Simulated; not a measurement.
# Ag2Se4Ga2, PBE: a self-consistent calculation at fixed positions

Program: an electronic-structure code (development build), plane waves with its own PAW datasets. The cell is a known structure type with other elements put in, then strained and with its atoms displaced. It was generated, and needn't be a real material.

## Input

Lengths are in Å, energies in eV and positions fractional. Keys for the starting density, mixing and convergence are left out.

```yaml
crystal:
  lattice:
    - [-0.000392, 6.078246, -0.001254]
    - [6.081385, -0.000392, -0.000547]
    - [3.041016, 3.040118, -5.771836]
  atoms:
    - { symbol: Ag, position: [0.05441, 0.0421, 0.953865] }
    - { symbol: Ag, position: [0.779253, 0.23774, 0.490357] }
    - { symbol: Se, position: [0.387702, 0.401169, 0.725655] }
    - { symbol: Se, position: [0.621159, 0.067237, 0.319075] }
    - { symbol: Se, position: [0.885223, 0.826338, 0.765033] }
    - { symbol: Se, position: [0.171906, 0.647813, 0.211239] }
    - { symbol: Ga, position: [0.522208, 0.57141, 0.962483] }
    - { symbol: Ga, position: [0.30601, 0.75611, 0.495379] }
kpoints:
  mp_grid: { grid: [4, 4, 3], shift: [0.0, 0.5, 0.0] }
magnetization:
  spin_polarized: false
scf:
  occupations: { method: fermi_dirac }
  lower_state_search: "off"
hamiltonian:
  pseudopotentials: { kind: paw }
  xc: pbe
basis:
  ecutwfc: 420
```

## Result

- Free energy: -44624.9983 eV per cell, -5578.1248 eV per atom (its zero depends on the PAW datasets)
- Energy extrapolated to zero smearing: -44624.9960 eV per cell
- Valence electrons: 128
- k-points at the start of the run: 24
- Spin: not polarised

Electrons near each atom are the smooth valence density's integral over a sphere (radii in Å: Ag 1.40, Se 1.40, Ga 1.40). The spheres may overlap, only waves up to 11 Å⁻¹ are summed, and the values aren't ionic charges.

| Atom | Electrons |
|---|---|
| Ag 1 | 18.08 |
| Ag 2 | 18.08 |
| Se 3 | 15.15 |
| Se 4 | 15.22 |
| Se 5 | 15.17 |
| Se 6 | 15.00 |
| Ga 7 | 12.09 |
| Ga 8 | 12.20 |

Long-wave Fourier components of the smooth valence density, as the integral over the cell of the density times exp(-iG·r), in electrons:

| h k l | d, Å | Re | Im |
|---|---|---|---|
| 0 0 1 | 5.771 | -4.38 | 7.56 |
| 0 1 1 | 5.381 | -0.56 | 7.13 |
| 0 1 0 | 5.380 | 7.01 | 5.05 |
| 1 0 1 | 5.379 | 11.9 | -9.69 |
| 1 0 0 | 5.377 | -0.15 | -0.79 |
| 1 -1 0 | 4.299 | 0.42 | 11.9 |
| 1 1 1 | 4.299 | -0.76 | -7.84 |
| 1 1 2 | 3.448 | 42.8 | -50.3 |
| 1 -1 1 | 3.448 | 54.2 | 44.7 |
| 1 -1 -1 | 3.447 | 37.2 | -57.7 |
| 1 1 0 | 3.447 | 42.4 | 26.2 |
| 0 1 2 | 3.252 | 12.8 | 6.52 |
| 1 0 2 | 3.251 | -11.7 | 3.34 |
| 0 1 -1 | 3.251 | -1.96 | 15.9 |

This state isn't known to be the ground state.
